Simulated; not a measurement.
# H2BaGa2, r2SCAN: a self-consistent calculation at fixed positions

Program: an electronic-structure code (development build), plane waves with its own PAW datasets. The cell is a slab in vacuum. It was generated, and needn't be a real material.

## Input

Lengths are in Å, energies in eV and positions fractional. Keys for the starting density, mixing and convergence are left out.

```yaml
crystal:
  lattice:
    - [4.361738, 0.0, 0.0]
    - [1.805105, -6.083099, 0.0]
    - [0.0, 0.0, 18.75252858]
  atoms:
    - { symbol: H, position: [0.261814, 0.043516, 0.45327221] }
    - { symbol: H, position: [0.496745, 0.586489, 0.54672779] }
    - { symbol: Ba, position: [0.867124, 0.827821, 0.48753538] }
    - { symbol: Ga, position: [0.11608, 0.207205, 0.5190213] }
    - { symbol: Ga, position: [0.580808, 0.382041, 0.48780106] }
kpoints:
  mp_grid: { grid: [4, 3, 1], shift: [0.5, 0.0, 0.0] }
magnetization:
  spin_polarized: false
scf:
  occupations: { method: fermi_dirac, width: 0.014 }
  lower_state_search: "off"
hamiltonian:
  pseudopotentials: { kind: paw }
  xc: r2scan
efield:
  axis: 3
  dipole_correction: true
basis:
  ecutwfc: 500
```

## Result

- Free energy: -13576.9351 eV per cell, -2715.3870 eV per atom (its zero depends on the PAW datasets)
- Energy extrapolated to zero smearing: -13576.9351 eV per cell
- Valence electrons: 38
- k-points at the start of the run: 6
- Spin: not polarised

Electrons near each atom are the smooth valence density's integral over a sphere (radii in Å: H 0.66, Ba 1.40, Ga 1.40). The spheres may overlap, only waves up to 11 Å⁻¹ are summed, and the values aren't ionic charges.

| Atom | Electrons |
|---|---|
| H 1 | 0.70 |
| H 2 | 0.67 |
| Ba 3 | 7.35 |
| Ga 4 | 12.22 |
| Ga 5 | 12.15 |

Long-wave Fourier components of the smooth valence density, as its integral over the cell times exp(-iG·r), in electrons:

| h k l | d, Å | Re | Im |
|---|---|---|---|
| 0 0 1 | 18.753 | -37.1 | -0.17 |
| 0 0 2 | 9.376 | 34.6 | 0.28 |
| 0 0 3 | 6.251 | -31.0 | -0.30 |
| 0 1 0 | 6.083 | -2.11 | -12.9 |
| 0 1 1 | 5.786 | 3.10 | 13.0 |
| 0 1 -1 | 5.786 | 1.18 | 12.4 |
| 0 1 2 | 5.103 | -4.06 | -12.9 |
| 0 1 -2 | 5.103 | -0.38 | -11.7 |
| 0 0 4 | 4.688 | 26.8 | 0.21 |
| 0 1 3 | 4.359 | 4.91 | 12.7 |
| 0 1 -3 | 4.359 | -0.23 | 10.7 |
| 1 0 0 | 4.181 | 1.28 | 1.11 |
| 1 0 1 | 4.081 | 0.04 | -0.02 |
| 1 0 -1 | 4.081 | -2.50 | -2.22 |

This state isn't known to be the ground state.
